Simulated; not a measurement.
# SnLaLi2S4, PBE: a self-consistent calculation at fixed positions

Program: an electronic-structure code (development build), plane waves with its own PAW datasets. The cell is a known structure type with other elements put in, at an estimated volume. It was generated, and needn't be a real material.

## Input

Lengths are in Å, energies in eV and positions fractional. Keys for the starting density, mixing and convergence are left out.

```yaml
crystal:
  lattice:
    - [-3.319883, 3.319883, 3.947565]
    - [3.319883, -3.319883, 3.947565]
    - [3.319883, 3.319883, -3.947565]
  atoms:
    - { symbol: Sn, position: [0.0, 0.0, 0.0] }
    - { symbol: La, position: [0.5, 0.5, 0.0] }
    - { symbol: Li, position: [0.25, 0.75, 0.5] }
    - { symbol: Li, position: [0.75, 0.25, 0.5] }
    - { symbol: S, position: [0.03526, 0.03526, 0.4132] }
    - { symbol: S, position: [0.96474, 0.37794, 0.0] }
    - { symbol: S, position: [0.62206, 0.62206, 0.5868] }
    - { symbol: S, position: [0.37794, 0.96474, 0.0] }
kpoints:
  mp_grid: { grid: [4, 4, 4], shift: [0.5, 0.5, 0.5] }
magnetization:
  spin_polarized: false
scf:
  occupations: { method: fermi_dirac, width: 0.0298 }
  lower_state_search: "off"
hamiltonian:
  pseudopotentials: { kind: paw }
  xc: pbe
total_charge: -1
basis:
  ecutwfc: 420
```

## Result

- Free energy: -16292.3258 eV per cell, -2036.5407 eV per atom (its zero depends on the PAW datasets)
- Energy extrapolated to zero smearing: -16292.3199 eV per cell
- Valence electrons: 56
- k-points at the start of the run: 11
- Spin: not polarised

Electrons near each atom are the smooth valence density's integral over a sphere (radii in Å: Sn 1.40, La 1.40, Li 1.40, S 1.32). The spheres may overlap, only waves up to 11 Å⁻¹ are summed, and the values aren't ionic charges.

| Atom | Electrons |
|---|---|
| Sn 1 | 12.66 |
| La 2 | 8.22 |
| Li 3 | 2.88 |
| Li 4 | 2.88 |
| S 5 | 5.47 |
| S 6 | 5.47 |
| S 7 | 5.47 |
| S 8 | 5.47 |

Long-wave Fourier components of the smooth valence density, as its integral over the cell times exp(-iG·r), in electrons:

| h k l | d, Å | Re | Im |
|---|---|---|---|
| 1 0 0 | 5.082 | 6.18 | 0.00 |
| 0 1 0 | 5.082 | 6.18 | 0.00 |
| 0 1 -1 | 5.082 | 6.18 | 0.00 |
| 1 0 -1 | 5.082 | 6.18 | 0.00 |
| 0 0 1 | 4.695 | 14.4 | 0.00 |
| 1 -1 0 | 4.695 | 14.4 | 0.00 |
| 1 1 -1 | 3.948 | 2.92 | 0.00 |
| 1 -1 1 | 3.320 | 6.61 | 0.00 |
| 1 -1 -1 | 3.320 | 6.61 | 0.00 |
| 1 1 0 | 3.022 | 15.6 | -8.48 |
| 0 2 -1 | 3.022 | 15.6 | 8.48 |
| 1 1 -2 | 3.022 | 15.6 | -8.48 |
| 2 0 -1 | 3.022 | 15.6 | 8.48 |
| 0 1 -2 | 2.779 | 3.07 | -4.10 |

This state isn't known to be the ground state.
